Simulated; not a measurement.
# NCH3, PBE: a self-consistent calculation at fixed positions

Program: an electronic-structure code (development build), plane waves with its own PAW datasets. The system is an isolated atom, molecule or cluster in a periodic box.

## Input

Lengths are in Å, energies in eV and positions fractional. Keys for the starting density, mixing and convergence are left out.

```yaml
crystal:
  lattice:
    - [11.462603, 0.0, 0.0]
    - [0.0, 11.884095, 0.0]
    - [0.0, 0.0, 10.651207]
  atoms:
    - { symbol: "N", position: [0.539252582, 0.416985427, 0.512417325], spin: 1.0 }
    - { symbol: C, position: [0.482717726, 0.526184148, 0.499352934], spin: 1.0 }
    - { symbol: H, position: [0.585711775, 0.405393261, 0.429839615] }
    - { symbol: H, position: [0.544381213, 0.594606739, 0.512435512] }
    - { symbol: H, position: [0.414288225, 0.53297711, 0.570160385] }
kpoints:
  mp_grid: { grid: [1, 1, 1], shift: [0.0, 0.0, 0.0] }
magnetization:
  spin_polarized: true
scf:
  occupations: { method: fermi_dirac, width: 0.0917 }
hamiltonian:
  pseudopotentials: { kind: paw }
  xc: pbe
basis:
  ecutwfc: 420
```

## Result

- Free energy: -680.1318 eV per cell, -136.0264 eV per atom (its zero depends on the PAW datasets)
- Energy extrapolated to zero smearing: -680.1318 eV per cell
- Valence electrons: 12
- k-points at the start of the run: 1
- Spin: collinear, with every site's spin moment under 0.01 μB

Electrons near each atom are the smooth valence density's integral over a sphere (radii in Å: N 1.02, C 1.06, H 0.66). The spheres may overlap, only waves up to 11 Å⁻¹ are summed, and the values aren't ionic charges.

| Atom | Electrons |
|---|---|
| N 1 | 5.00 |
| C 2 | 4.29 |
| H 3 | 0.93 |
| H 4 | 0.86 |
| H 5 | 0.88 |

Long-wave Fourier components of the smooth valence density, as its integral over the cell times exp(-iG·r), in electrons:

| h k l | d, Å | Re | Im |
|---|---|---|---|
| 0 1 0 | 11.884 | -10.5 | -1.73 |
| 1 0 0 | 11.463 | -11.1 | 0.99 |
| 0 0 1 | 10.651 | -11.3 | 0.51 |
| 1 1 0 | 8.250 | 10.6 | 0.87 |
| 1 -1 0 | 8.250 | 8.95 | -2.32 |
| 0 1 1 | 7.932 | 9.90 | 1.18 |
| 0 1 -1 | 7.932 | 10.0 | 2.11 |
| 1 0 1 | 7.803 | 10.8 | -1.44 |
| 1 0 -1 | 7.803 | 10.3 | -0.49 |
| 1 1 1 | 6.522 | -10.2 | -0.37 |
| 1 1 -1 | 6.522 | -9.86 | -1.23 |
| 1 -1 1 | 6.522 | -8.73 | 2.65 |
| 1 -1 -1 | 6.522 | -8.25 | 1.78 |
| 0 2 0 | 5.942 | 6.89 | 2.53 |

This state isn't known to be the ground state.
